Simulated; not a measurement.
# Tl2Ba2S7SeB2, revPBE: a self-consistent calculation at fixed positions

Program: an electronic-structure code (development build), plane waves with its own PAW datasets. The cell is a crystal's, with a point defect. It was generated, and needn't be a real material.

## Input

Lengths are in Å, energies in eV and positions fractional. Keys for the starting density, mixing and convergence are left out.

```yaml
crystal:
  lattice:
    - [0.08554, 6.160838, -0.003198]
    - [7.492102, -2.977776, 0.230679]
    - [1.302348, 0.024615, -7.144829]
  atoms:
    - { symbol: Tl, position: [0.46004, 0.90792, 0.249388] }
    - { symbol: Tl, position: [0.537191, 0.092335, 0.739151] }
    - { symbol: Ba, position: [0.824709, 0.638425, 0.697451] }
    - { symbol: Ba, position: [0.178706, 0.36831, 0.314709] }
    - { symbol: S, position: [0.324892, 0.662005, 0.558149] }
    - { symbol: S, position: [0.66115, 0.317888, 0.448984] }
    - { symbol: S, position: [0.9556, 0.935526, 0.294977] }
    - { symbol: S, position: [0.037827, 0.051537, 0.683187] }
    - { symbol: S, position: [0.62078, 0.718046, 0.059826] }
    - { symbol: Se, position: [0.887185, 0.268509, 0.925159] }
    - { symbol: S, position: [0.372413, 0.279439, 0.931098] }
    - { symbol: S, position: [0.104178, 0.704427, 0.070964] }
    - { symbol: B, position: [0.911674, 0.808237, 0.156588] }
    - { symbol: B, position: [0.10176, 0.218928, 0.827291] }
kpoints:
  mp_grid: { grid: [3, 3, 3], shift: [0.0, 0.0, 0.5] }
magnetization:
  spin_polarized: false
scf:
  occupations: { method: fermi_dirac }
  lower_state_search: "off"
hamiltonian:
  pseudopotentials: { kind: paw }
  xc: revpbe
basis:
  ecutwfc: 420
```

## Result

- Free energy: -46947.3513 eV per cell, -3353.3822 eV per atom (its zero depends on the PAW datasets)
- Energy extrapolated to zero smearing: -46947.2791 eV per cell
- Valence electrons: 110
- k-points at the start of the run: 14
- Spin: not polarised

Electrons near each atom are the smooth valence density's integral over a sphere (radii in Å: Tl 1.40, Ba 1.40, S 1.32, Se 1.40, B 1.15). The spheres may overlap, only waves up to 11 Å⁻¹ are summed, and the values aren't ionic charges.

| Atom | Electrons |
|---|---|
| Tl 1 | 11.19 |
| Tl 2 | 11.26 |
| Ba 3 | 7.36 |
| Ba 4 | 7.36 |
| S 5 | 5.21 |
| S 6 | 5.25 |
| S 7 | 5.87 |
| S 8 | 5.54 |
| S 9 | 5.45 |
| Se 10 | 15.50 |
| S 11 | 5.55 |
| S 12 | 5.48 |
| B 13 | 3.91 |
| B 14 | 3.89 |

Long-wave Fourier components of the smooth valence density, as its integral over the cell times exp(-iG·r), in electrons:

| h k l | d, Å | Re | Im |
|---|---|---|---|
| 0 1 0 | 7.452 | 9.55 | -9.53 |
| 0 0 1 | 7.181 | 10.1 | 5.03 |
| 1 0 0 | 5.747 | 1.88 | 5.70 |
| 1 -1 0 | 5.639 | -12.9 | 6.81 |
| 0 1 1 | 5.606 | 18.2 | -7.75 |
| 0 1 -1 | 4.824 | -17.0 | -6.14 |
| 1 0 1 | 4.624 | -2.49 | 8.93 |
| 1 -1 -1 | 4.557 | -10.9 | 8.39 |
| 1 0 -1 | 4.362 | 18.4 | 2.74 |
| 1 -1 1 | 4.322 | 3.95 | 2.90 |
| 1 1 0 | 3.918 | -4.75 | -5.51 |
| 1 -2 0 | 3.817 | -12.8 | -8.15 |
| 0 2 0 | 3.726 | -17.7 | 1.26 |
| 1 1 1 | 3.626 | -1.22 | -5.21 |

This state isn't known to be the ground state.
